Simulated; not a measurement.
# RbZn3P3, a composed functional: a self-consistent calculation at fixed positions

Program: an electronic-structure code (development build), plane waves with its own PAW datasets. The cell is a crystal's, with a point defect. It was generated, and needn't be a real material.

## Input

Lengths are in Å, energies in eV and positions fractional. Keys for the starting density, mixing and convergence are left out.

```yaml
crystal:
  lattice:
    - [4.127392, 0.090811, -0.152103]
    - [0.090811, 3.941002, 0.155952]
    - [-0.377287, 0.386836, 10.093422]
  atoms:
    - { symbol: Rb, position: [0.010371, 0.997964, 0.501014] }
    - { symbol: Zn, position: [0.497771, 0.989954, 0.158111] }
    - { symbol: Zn, position: [0.996172, 0.506942, 0.847629] }
    - { symbol: Zn, position: [0.514492, 0.998451, 0.84079] }
    - { symbol: P, position: [0.473729, 0.503975, 0.289026] }
    - { symbol: P, position: [0.511909, 0.502758, 0.718477] }
    - { symbol: P, position: [0.007781, 0.002354, 0.000741] }
kpoints:
  mp_grid: { grid: [3, 3, 1], shift: [0, 0, 0] }
magnetization:
  spin_polarized: false
scf:
  occupations: { method: fermi_dirac }
hamiltonian:
  pseudopotentials: { kind: paw }
  xc: { preset: r2scan0, exx: 0.063 }
basis:
  ecutwfc: 500
```

## Result

The hybrid ran on the mesh above. Its free energy and density were then corrected to a 5×5×2 mesh, by adding the change that an r2SCAN run showed between the two meshes.

- Free energy: -15531.7297 eV per cell, -2218.8185 eV per atom (its zero depends on the PAW datasets)
- Valence electrons: 60
- k-points at the start of the run: 5
- Spin: not polarised

Electrons near each atom are the smooth valence density's integral over a sphere (radii in Å: Rb 1.40, Zn 1.40, P 1.39). The spheres may overlap, only waves up to 11 Å⁻¹ are summed, and the values aren't ionic charges.

| Atom | Electrons |
|---|---|
| Rb 1 | 7.47 |
| Zn 2 | 11.30 |
| Zn 3 | 11.41 |
| Zn 4 | 11.44 |
| P 5 | 4.25 |
| P 6 | 4.64 |
| P 7 | 4.46 |

Long-wave Fourier components of the smooth valence density, as its integral over the cell times exp(-iG·r), in electrons:

| h k l | d, Å | Re | Im |
|---|---|---|---|
| 0 0 1 | 10.048 | 13.5 | 9.50 |
| 0 0 2 | 5.024 | -8.37 | 9.80 |
| 1 0 0 | 4.115 | -6.96 | 0.20 |
| 0 1 0 | 3.929 | 12.0 | 1.26 |
| 1 0 -1 | 3.915 | -4.57 | -6.85 |
| 0 1 1 | 3.763 | 3.36 | -7.20 |
| 1 0 1 | 3.709 | -7.78 | 8.33 |
| 0 1 -1 | 3.563 | 3.01 | 7.95 |
| 0 0 3 | 3.349 | -26.0 | 2.00 |
| 1 0 -2 | 3.311 | 15.8 | -8.83 |
| 0 1 2 | 3.223 | 6.11 | -8.88 |
| 1 0 2 | 3.070 | 12.8 | 7.29 |
| 0 1 -2 | 2.981 | 4.77 | 7.63 |
| 1 1 0 | 2.914 | -15.8 | -0.09 |

This state isn't known to be the ground state.
